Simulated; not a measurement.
# NaPd, r2SCAN: a self-consistent calculation at fixed positions

Program: an electronic-structure code (development build), plane waves with its own PAW datasets. The cell is a known structure type with other elements put in, then strained and with its atoms displaced. It was generated, and needn't be a real material.

## Input

Lengths are in Å, energies in eV and positions fractional. Keys for the starting density, mixing and convergence are left out.

```yaml
crystal:
  lattice:
    - [0.059329, 2.709041, 2.836704]
    - [2.484774, 0.090728, 2.805304]
    - [2.494098, 2.686966, 0.081404]
  atoms:
    - { symbol: Na, position: [0.022401, 0.962384, 0.981366] }
    - { symbol: Pd, position: [0.559935, 0.54141, 0.406522] }
kpoints:
  mp_grid: { grid: [6, 6, 6], shift: [0.0, 0.0, 0.0] }
magnetization:
  spin_polarized: false
scf:
  occupations: { method: fermi_dirac }
  lower_state_search: "off"
hamiltonian:
  pseudopotentials: { kind: paw }
  xc: r2scan
basis:
  ecutwfc: 500
```

## Result

- Free energy: -8473.2205 eV per cell, -4236.6102 eV per atom (its zero depends on the PAW datasets)
- Energy extrapolated to zero smearing: -8473.2107 eV per cell
- Valence electrons: 27
- k-points at the start of the run: 112
- Spin: not polarised

Electrons near each atom are the smooth valence density's integral over a sphere (radii in Å: Na 1.40, Pd 1.40). The spheres may overlap, only waves up to 11 Å⁻¹ are summed, and the values aren't ionic charges.

| Atom | Electrons |
|---|---|
| Na 1 | 8.73 |
| Pd 2 | 17.21 |

Long-wave Fourier components of the smooth valence density, as its integral over the cell times exp(-iG·r), in electrons:

| h k l | d, Å | Re | Im |
|---|---|---|---|
| 1 1 1 | 3.113 | -5.47 | 2.02 |
| 1 0 0 | 3.016 | -4.37 | 3.40 |
| 0 0 1 | 2.995 | -3.16 | -5.72 |
| 0 1 0 | 2.977 | -4.84 | 4.56 |
| 1 1 0 | 2.778 | 15.2 | -5.94 |
| 1 0 1 | 2.650 | 16.6 | 2.06 |
| 0 1 1 | 2.459 | 14.9 | 5.22 |
| 2 1 1 | 1.958 | 11.9 | -2.63 |
| 0 1 -1 | 1.879 | 9.55 | -4.51 |
| 1 2 1 | 1.858 | 10.9 | 0.15 |
| 1 1 2 | 1.827 | 10.2 | 4.91 |
| 1 0 -1 | 1.825 | 8.46 | -6.57 |
| 1 -1 0 | 1.779 | 10.6 | -2.50 |
| 2 2 1 | 1.681 | 0.09 | 4.87 |

This state isn't known to be the ground state.
